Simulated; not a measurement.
# F6MoNa, PBE with spin-orbit coupling: a self-consistent calculation at fixed positions

Program: an electronic-structure code (development build), plane waves with its own PAW datasets. The cell is strained, with displaced atoms. It was generated, and needn't be a real material.

## Input

Lengths are in Å, energies in eV and positions fractional. Keys for the starting density, mixing and convergence are left out.

```yaml
crystal:
  lattice:
    - [-0.047399, 4.099127, 4.01199]
    - [4.011596, 0.008896, 3.955695]
    - [4.02384, 4.055077, -0.003348]
  atoms:
    - { symbol: F, position: [0.796239, 0.206614, 0.198719] }
    - { symbol: F, position: [0.194148, 0.792508, 0.218296] }
    - { symbol: F, position: [0.229296, 0.775041, 0.7866] }
    - { symbol: F, position: [0.77975, 0.233968, 0.771871] }
    - { symbol: F, position: [0.189826, 0.230576, 0.794117] }
    - { symbol: F, position: [0.784282, 0.798447, 0.208961] }
    - { symbol: Mo, position: [0.986749, 0.005732, 0.990132], spin: 2, spin_axis: [0.70437, 0.70984, -0.00059] }
    - { symbol: Na, position: [0.493493, 0.497768, 0.514376] }
kpoints:
  mp_grid: { grid: [4, 4, 4], shift: [0.5, 0.5, 0.5] }
magnetization:
  noncollinear: true
  spin_orbit: true
scf:
  occupations: { method: fermi_dirac, width: 0.0135 }
hamiltonian:
  pseudopotentials: { kind: paw_fr }
  xc: pbe
basis:
  ecutwfc: 420
```

## Result

- Free energy: -11293.5363 eV per cell, -1411.6920 eV per atom (its zero depends on the PAW datasets)
- Energy extrapolated to zero smearing: -11293.5351 eV per cell
- Valence electrons: 65
- k-points at the start of the run: 64
- Spin: spinor wavefunctions
- Total spin moment of the cell: about (0.0, 0.9, -0.1) μB

Electrons near each atom are the smooth valence density's integral over a sphere (radii in Å: F 0.96, Mo 1.40, Na 1.40). The spheres may overlap, only waves up to 11 Å⁻¹ are summed, and the values aren't ionic charges. The spin moments are the program's own, under a smooth weight round each atom that overlaps its neighbours', so an atom can show some of a neighbour's spin and they needn't add up to the total.

| Atom | Electrons | Spin moment (x, y, z), μB |
|---|---|---|
| F 1 | 6.96 | 0.00, 0.15, -0.02 |
| F 2 | 6.85 | 0.00, 0.13, -0.02 |
| F 3 | 6.85 | 0.00, 0.12, -0.02 |
| F 4 | 6.88 | 0.00, 0.15, -0.03 |
| F 5 | 6.90 | 0.00, 0.07, -0.01 |
| F 6 | 6.97 | 0.00, 0.09, -0.01 |
| Mo 7 | 16.95 | -0.01, 0.61, -0.09 |
| Na 8 | 8.35 | 0.00, 0.00, 0.00 |

Long-wave Fourier components of the smooth valence density, as the integral over the cell of the density times exp(-iG·r), in electrons:

| h k l | d, Å | Re | Im |
|---|---|---|---|
| 1 0 0 | 4.714 | 12.4 | 0.80 |
| 0 0 1 | 4.646 | 11.6 | 1.56 |
| 1 1 1 | 4.640 | 12.4 | 1.47 |
| 0 1 0 | 4.626 | 10.3 | -0.73 |
| 1 0 1 | 4.072 | 30.1 | 0.19 |
| 0 1 1 | 4.041 | 30.5 | -3.33 |
| 1 1 0 | 3.985 | 30.6 | 0.65 |
| 1 -1 0 | 2.881 | 5.02 | 2.62 |
| 2 1 1 | 2.867 | 5.89 | -0.79 |
| 1 0 -1 | 2.859 | 5.95 | 1.93 |
| 1 1 2 | 2.856 | 5.40 | -1.14 |
| 0 1 -1 | 2.830 | 4.89 | 2.01 |
| 1 2 1 | 2.817 | 5.41 | 0.12 |
| 2 0 1 | 2.467 | -1.92 | 0.52 |

A later search on this cell and these settings reached a state 1.5 meV per atom lower, so the state above isn't the ground state.
